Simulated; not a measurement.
# Sr2F2Zn2P2, r2SCAN: a self-consistent calculation at fixed positions

Program: an electronic-structure code (development build), plane waves with its own PAW datasets. The cell is disordered. It was generated, and needn't be a real material.

## Input

Lengths are in Å, energies in eV and positions fractional. Keys for the starting density, mixing and convergence are left out.

```yaml
crystal:
  lattice:
    - [5.452971, -1.276632, 0.331328]
    - [0.411895, 5.531545, -0.018695]
    - [-1.17387, 0.343011, 5.155014]
  atoms:
    - { symbol: Sr, position: [0.550083, 0.709635, 0.98394] }
    - { symbol: Sr, position: [0.852898, 0.084179, 0.549215] }
    - { symbol: F, position: [0.243688, 0.29886, 0.86454] }
    - { symbol: F, position: [0.181506, 0.783868, 0.622287] }
    - { symbol: Zn, position: [0.246834, 0.491522, 0.393548] }
    - { symbol: Zn, position: [0.306654, 0.063604, 0.253262] }
    - { symbol: P, position: [0.881879, 0.331448, 0.042832] }
    - { symbol: P, position: [0.841633, 0.583606, 0.476012] }
kpoints:
  mp_grid: { grid: [4, 4, 4], shift: [0.0, 0.5, 0.0] }
magnetization:
  spin_polarized: false
scf:
  occupations: { method: cold, width: 0.2669 }
  lower_state_search: "off"
hamiltonian:
  pseudopotentials: { kind: paw }
  xc: r2scan
basis:
  ecutwfc: 500
```

## Result

- Free energy: -16900.6406 eV per cell, -2112.5801 eV per atom (its zero depends on the PAW datasets)
- Energy extrapolated to zero smearing: -16900.6473 eV per cell
- Valence electrons: 68
- k-points at the start of the run: 32
- Spin: not polarised

Electrons near each atom are the smooth valence density's integral over a sphere (radii in Å: Sr 1.40, F 0.96, Zn 1.40, P 1.39). The spheres may overlap, only waves up to 11 Å⁻¹ are summed, and the values aren't ionic charges.

| Atom | Electrons |
|---|---|
| Sr 1 | 8.05 |
| Sr 2 | 8.19 |
| F 3 | 6.68 |
| F 4 | 6.73 |
| Zn 5 | 11.17 |
| Zn 6 | 11.06 |
| P 7 | 4.27 |
| P 8 | 4.44 |

Long-wave Fourier components of the smooth valence density, as its integral over the cell times exp(-iG·r), in electrons:

| h k l | d, Å | Re | Im |
|---|---|---|---|
| 0 1 0 | 5.479 | -1.94 | -2.59 |
| 1 0 0 | 5.464 | 1.62 | -18.9 |
| 0 0 1 | 5.218 | -8.59 | -6.25 |
| 1 -1 0 | 4.195 | 2.77 | 7.86 |
| 1 0 -1 | 4.136 | -3.47 | -0.75 |
| 0 1 1 | 3.814 | -3.95 | -4.02 |
| 0 1 -1 | 3.744 | 3.45 | -1.22 |
| 1 1 0 | 3.608 | -3.78 | -1.79 |
| 1 -1 -1 | 3.525 | 11.6 | -2.12 |
| 1 0 1 | 3.492 | -16.1 | 9.09 |
| 1 1 -1 | 3.115 | -5.74 | -21.4 |
| 1 -1 1 | 3.062 | 2.48 | 0.12 |
| 1 1 1 | 2.840 | -12.2 | -5.48 |
| 0 2 0 | 2.740 | 2.91 | -5.21 |

This state isn't known to be the ground state.
